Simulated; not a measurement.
# Na6Bi2, HSE06: a self-consistent calculation at fixed positions

Program: an electronic-structure code (development build), plane waves with its own PAW datasets. The cell is a crystal's, with a point defect. It was generated, and needn't be a real material.

## Input

Lengths are in Å, energies in eV and positions fractional. Keys for the starting density, mixing and convergence are left out.

```yaml
crystal:
  lattice:
    - [5.492051, -0.161754, 0.005885]
    - [-2.886108, 4.756377, -0.025854]
    - [0.01043, -0.046885, 9.507489]
  atoms:
    - { symbol: Na, position: [0.331524, 0.669096, 0.245889] }
    - { symbol: Bi, position: [0.672497, 0.343912, 0.753086] }
    - { symbol: Na, position: [0.996024, 0.998805, 0.258286] }
    - { symbol: Na, position: [0.998781, 0.001851, 0.747168] }
    - { symbol: Bi, position: [0.338768, 0.673159, 0.585873] }
    - { symbol: Na, position: [0.671572, 0.342352, 0.087786] }
    - { symbol: Na, position: [0.332524, 0.665064, 0.918464] }
    - { symbol: Na, position: [0.671418, 0.343044, 0.409289] }
kpoints:
  mp_grid: { grid: [2, 2, 1], shift: [0, 0, 0] }
magnetization:
  spin_polarized: false
scf:
  occupations: { method: fermi_dirac }
hamiltonian:
  pseudopotentials: { kind: paw }
  xc: hse06
basis:
  ecutwfc: 420
```

## Result

The hybrid ran on the mesh above. Its free energy and density were then corrected to a 4×4×2 mesh, by adding the change that a PBE run showed between the two meshes.

- Free energy: -33720.4221 eV per cell, -4215.0528 eV per atom (its zero depends on the PAW datasets)
- Valence electrons: 84
- k-points at the start of the run: 4
- Spin: not polarised

Electrons near each atom are the smooth valence density's integral over a sphere (radii in Å: Na 1.40, Bi 1.40). The spheres may overlap, only waves up to 11 Å⁻¹ are summed, and the values aren't ionic charges.

| Atom | Electrons |
|---|---|
| Na 1 | 8.32 |
| Bi 2 | 12.84 |
| Na 3 | 8.26 |
| Na 4 | 8.28 |
| Bi 5 | 12.77 |
| Na 6 | 8.30 |
| Na 7 | 8.26 |
| Na 8 | 8.27 |

Long-wave Fourier components of the smooth valence density, as its integral over the cell times exp(-iG·r), in electrons:

| h k l | d, Å | Re | Im |
|---|---|---|---|
| 0 0 1 | 9.507 | -4.52 | 7.65 |
| 1 -1 0 | 4.857 | -11.1 | -0.27 |
| 0 0 2 | 4.754 | -18.3 | -2.70 |
| 0 1 0 | 4.669 | -12.3 | 1.04 |
| 1 0 0 | 4.611 | -10.6 | 0.85 |
| 1 -1 1 | 4.337 | 1.54 | -4.38 |
| 1 -1 -1 | 4.314 | -0.23 | -0.36 |
| 0 1 -1 | 4.207 | -0.70 | -0.28 |
| 0 1 1 | 4.175 | 1.02 | -4.74 |
| 1 0 -1 | 4.154 | 1.77 | 4.28 |
| 1 0 1 | 4.144 | -0.11 | -0.04 |
| 1 -1 2 | 3.409 | -10.5 | 4.52 |
| 1 -1 -2 | 3.386 | -15.0 | 1.60 |
| 0 1 -2 | 3.347 | -14.9 | 2.08 |

This state isn't known to be the ground state.
